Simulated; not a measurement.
# Y8Hg8, PBE: a self-consistent calculation at fixed positions

Program: an electronic-structure code (development build), plane waves with its own PAW datasets. The cell is strained, with displaced atoms. It was generated, and needn't be a real material.

## Input

Lengths are in Å, energies in eV and positions fractional. Keys for the starting density, mixing and convergence are left out.

```yaml
crystal:
  lattice:
    - [7.321035, -0.193603, -0.136606]
    - [-0.193603, 7.375771, 0.004475]
    - [-0.136606, 0.004475, 7.403791]
  atoms:
    - { symbol: "Y", position: [0.216865, 0.241959, 0.248715] }
    - { symbol: "Y", position: [0.262642, 0.741618, 0.238174] }
    - { symbol: "Y", position: [0.748629, 0.255348, 0.275127] }
    - { symbol: "Y", position: [0.75331, 0.184067, 0.715849] }
    - { symbol: "Y", position: [0.75181, 0.723359, 0.264921] }
    - { symbol: "Y", position: [0.768265, 0.760503, 0.735925] }
    - { symbol: "Y", position: [0.293411, 0.282981, 0.732398] }
    - { symbol: "Y", position: [0.297341, 0.706558, 0.723736] }
    - { symbol: Hg, position: [0.98508, 0.001235, 0.009653] }
    - { symbol: Hg, position: [0.052605, 0.474684, 0.984431] }
    - { symbol: Hg, position: [0.520114, 0.001942, 0.984959] }
    - { symbol: Hg, position: [0.514776, 0.00633, 0.516519] }
    - { symbol: Hg, position: [0.539469, 0.513302, 0.987125] }
    - { symbol: Hg, position: [0.489765, 0.461551, 0.428034] }
    - { symbol: Hg, position: [0.97515, 0.963785, 0.546241] }
    - { symbol: Hg, position: [0.011293, 0.536802, 0.444881] }
kpoints:
  mp_grid: { grid: [3, 3, 3], shift: [0.5, 0.5, 0.0] }
magnetization:
  spin_polarized: false
scf:
  occupations: { method: fermi_dirac }
  lower_state_search: "off"
hamiltonian:
  pseudopotentials: { kind: paw }
  xc: pbe
basis:
  ecutwfc: 420
```

## Result

- Free energy: -141300.5274 eV per cell, -8831.2830 eV per atom (its zero depends on the PAW datasets)
- Energy extrapolated to zero smearing: -141300.3156 eV per cell
- Valence electrons: 248
- k-points at the start of the run: 14
- Spin: not polarised

Electrons near each atom are the smooth valence density's integral over a sphere (radii in Å: Y 1.40, Hg 1.40). The spheres may overlap, only waves up to 11 Å⁻¹ are summed, and the values aren't ionic charges.

| Atom | Electrons |
|---|---|
| Y 1 | 8.90 |
| Y 2 | 8.86 |
| Y 3 | 8.92 |
| Y 4 | 9.10 |
| Y 5 | 8.95 |
| Y 6 | 9.02 |
| Y 7 | 8.88 |
| Y 8 | 8.88 |
| Hg 9 | 18.68 |
| Hg 10 | 18.69 |
| Hg 11 | 18.67 |
| Hg 12 | 18.84 |
| Hg 13 | 18.73 |
| Hg 14 | 18.85 |
| Hg 15 | 18.85 |
| Hg 16 | 18.82 |

Long-wave Fourier components of the smooth valence density, as its integral over the cell times exp(-iG·r), in electrons:

| h k l | d, Å | Re | Im |
|---|---|---|---|
| 0 0 1 | 7.400 | -3.48 | -3.43 |
| 0 1 0 | 7.368 | -1.15 | 1.98 |
| 1 0 0 | 7.310 | -3.31 | 5.63 |
| 1 -1 0 | 5.331 | 3.65 | 10.5 |
| 1 0 -1 | 5.300 | 2.44 | -0.42 |
| 0 1 -1 | 5.222 | -0.08 | -21.5 |
| 0 1 1 | 5.221 | -4.11 | 15.4 |
| 1 0 1 | 5.107 | -1.95 | -4.83 |
| 1 1 0 | 5.058 | -0.86 | 24.1 |
| 1 -1 -1 | 4.382 | 12.2 | 11.5 |
| 1 -1 1 | 4.272 | -4.07 | 13.1 |
| 1 1 -1 | 4.227 | 9.20 | -14.5 |
| 1 1 1 | 4.126 | -8.18 | -17.5 |
| 0 0 2 | 3.700 | 53.9 | 10.7 |

This state isn't known to be the ground state.
